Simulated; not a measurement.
# Ru4Pr2Ge4, PBE +U: a self-consistent calculation at fixed positions

Program: an electronic-structure code (development build), plane waves with its own PAW datasets. The cell matches entry 1538019 of the Crystallography Open Database, at 1.025 times its volume per atom.

## Input

Lengths are in Å, energies in eV and positions fractional. Keys for the starting density, mixing and convergence are left out.

```yaml
crystal:
  lattice:
    - [0.0, 0.0, 10.10414596]
    - [4.29794195, 0.0, 0.0]
    - [0.0, 4.29794195, 0.0]
  atoms:
    - { symbol: Ru, position: [0.25, 0.0, 0.5], spin: 2.0 }
    - { symbol: Ru, position: [0.75, 0.5, 0.0], spin: 2.0 }
    - { symbol: Ru, position: [0.25, 0.5, 0.0], spin: 2.0 }
    - { symbol: Ru, position: [0.75, 0.0, 0.5], spin: 2.0 }
    - { symbol: Pr, position: [0.0, 0.0, 0.0], spin: 2.0 }
    - { symbol: Pr, position: [0.5, 0.5, 0.5], spin: 2.0 }
    - { symbol: Ge, position: [0.375, 0.0, 0.0], spin: 0.0 }
    - { symbol: Ge, position: [0.875, 0.5, 0.5], spin: 0.0 }
    - { symbol: Ge, position: [0.125, 0.5, 0.5], spin: 0.0 }
    - { symbol: Ge, position: [0.625, 0.0, 0.0], spin: 0.0 }
kpoints:
  mp_grid: { grid: [2, 4, 4], shift: [0.5, 0.0, 0.0] }
magnetization:
  spin_polarized: true
scf:
  occupations: { method: fermi_dirac }
hamiltonian:
  pseudopotentials: { kind: paw }
  xc: pbe
  hubbard:
    projectors: atomic
    sites:
      - { species: Pr, l: f, u: 6.45, j: 0.47 }
      - { species: Ru, l: d, u: 3.62, j: 0.62 }
basis:
  ecutwfc: 420
```

## Result

- Free energy: -54560.9782 eV per cell, -5456.0978 eV per atom (its zero depends on the PAW datasets)
- Energy extrapolated to zero smearing: -54560.8971 eV per cell
- Valence electrons: 146
- k-points at the start of the run: 16 (the crystal's symmetry wasn't imposed)
- Spin: collinear
- Total spin moment of the cell: about 4.1 μB

Electrons near each atom are the smooth valence density's integral over a sphere (radii in Å: Ru 1.40, Pr 1.40, Ge 1.40). The spheres may overlap, only waves up to 11 Å⁻¹ are summed, and the values aren't ionic charges. The spin moments are the program's own, from other spheres that don't overlap.

| Atom | Electrons | Spin moment, μB |
|---|---|---|
| Ru 1 | 15.33 | -0.01 |
| Ru 2 | 15.32 | -0.03 |
| Ru 3 | 15.32 | -0.03 |
| Ru 4 | 15.33 | -0.01 |
| Pr 5 | 10.32 | 2.02 |
| Pr 6 | 10.32 | 2.02 |
| Ge 7 | 13.36 | 0.00 |
| Ge 8 | 13.36 | 0.00 |
| Ge 9 | 13.36 | 0.00 |
| Ge 10 | 13.36 | 0.00 |

Long-wave Fourier components of the smooth valence density, as its integral over the cell times exp(-iG·r), in electrons:

| h k l | d, Å | Re | Im |
|---|---|---|---|
| 2 0 0 | 5.052 | -35.0 | 0.00 |
| 1 0 1 | 3.955 | -16.0 | 0.00 |
| 1 0 -1 | 3.955 | -16.0 | 0.00 |
| 1 1 0 | 3.955 | -16.0 | 0.00 |
| 1 -1 0 | 3.955 | -16.0 | 0.00 |
| 0 1 1 | 3.039 | 10.8 | 0.00 |
| 0 1 -1 | 3.039 | 10.8 | 0.00 |
| 3 0 1 | 2.651 | 34.4 | 0.00 |
| 3 0 -1 | 2.651 | 34.4 | 0.00 |
| 3 1 0 | 2.651 | 34.4 | 0.00 |
| 3 -1 0 | 2.651 | 34.4 | 0.00 |
| 2 1 1 | 2.604 | 42.4 | 0.00 |
| 2 1 -1 | 2.604 | 42.4 | 0.00 |
| 2 -1 1 | 2.604 | 42.4 | 0.00 |

This state isn't known to be the ground state. An open f shell has many self-consistent states, and a run often ends in a higher one.
